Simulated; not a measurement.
# Cu4Pd2Ge8, r2SCAN: a self-consistent calculation at fixed positions

Program: an electronic-structure code (development build), plane waves with its own PAW datasets. The cell is a known structure type with other elements put in, at an estimated volume. It was generated, and needn't be a real material.

## Input

Lengths are in Å, energies in eV and positions fractional. Keys for the starting density, mixing and convergence are left out.

```yaml
crystal:
  lattice:
    - [0.0, 0.0, 5.912571]
    - [4.314105, -4.314105, 2.956285]
    - [4.314105, 4.314105, -2.956285]
  atoms:
    - { symbol: Cu, position: [0.3222, 0.8556, 0.5] }
    - { symbol: Cu, position: [0.1778, 0.5, 0.8556] }
    - { symbol: Cu, position: [0.6778, 0.1444, 0.5] }
    - { symbol: Cu, position: [0.8222, 0.5, 0.1444] }
    - { symbol: Pd, position: [0.1699, 0.0, 0.0] }
    - { symbol: Pd, position: [0.6699, 0.0, 0.0] }
    - { symbol: Ge, position: [0.248, 0.112, 0.308] }
    - { symbol: Ge, position: [0.36, 0.692, 0.112] }
    - { symbol: Ge, position: [0.052, 0.888, 0.692] }
    - { symbol: Ge, position: [0.94, 0.308, 0.888] }
    - { symbol: Ge, position: [0.748, 0.692, 0.888] }
    - { symbol: Ge, position: [0.86, 0.888, 0.308] }
    - { symbol: Ge, position: [0.552, 0.308, 0.112] }
    - { symbol: Ge, position: [0.44, 0.112, 0.692] }
kpoints:
  mp_grid: { grid: [4, 3, 3], shift: [0.5, 0.5, 0.5] }
magnetization:
  spin_polarized: false
scf:
  occupations: { method: fermi_dirac }
  lower_state_search: "off"
hamiltonian:
  pseudopotentials: { kind: paw }
  xc: r2scan
basis:
  ecutwfc: 500
```

## Result

- Free energy: -74895.7940 eV per cell, -5349.6996 eV per atom (its zero depends on the PAW datasets)
- Energy extrapolated to zero smearing: -74895.6883 eV per cell
- Valence electrons: 224
- k-points at the start of the run: 12
- Spin: not polarised

Electrons near each atom are the smooth valence density's integral over a sphere (radii in Å: Cu 1.40, Pd 1.40, Ge 1.40). The spheres may overlap, only waves up to 11 Å⁻¹ are summed, and the values aren't ionic charges.

| Atom | Electrons |
|---|---|
| Cu 1 | 19.16 |
| Cu 2 | 19.16 |
| Cu 3 | 19.16 |
| Cu 4 | 19.16 |
| Pd 5 | 19.13 |
| Pd 6 | 19.13 |
| Ge 7 | 14.02 |
| Ge 8 | 14.02 |
| Ge 9 | 14.02 |
| Ge 10 | 14.02 |
| Ge 11 | 14.02 |
| Ge 12 | 14.02 |
| Ge 13 | 14.02 |
| Ge 14 | 14.02 |

Long-wave Fourier components of the smooth valence density, as its integral over the cell times exp(-iG·r), in electrons:

| h k l | d, Å | Re | Im |
|---|---|---|---|
| 0 0 1 | 6.101 | 38.8 | 0.00 |
| 0 1 0 | 6.101 | 38.8 | 0.00 |
| 0 1 1 | 4.314 | -36.7 | 0.00 |
| 0 1 -1 | 4.314 | -36.7 | 0.01 |
| 1 -1 0 | 3.231 | -27.5 | -20.7 |
| 1 0 1 | 3.231 | 27.5 | 20.7 |
| 1 0 -2 | 3.231 | -27.5 | -20.7 |
| 1 1 1 | 3.231 | -27.5 | -20.7 |
| 1 2 0 | 3.231 | 27.5 | 20.7 |
| 1 2 -1 | 3.231 | -27.5 | -20.7 |
| 1 -1 -1 | 3.231 | 27.5 | 20.7 |
| 1 1 -2 | 3.231 | 27.5 | 20.7 |
| 0 0 2 | 3.050 | 23.5 | 0.00 |
| 0 2 0 | 3.050 | 23.5 | 0.00 |

This state isn't known to be the ground state.
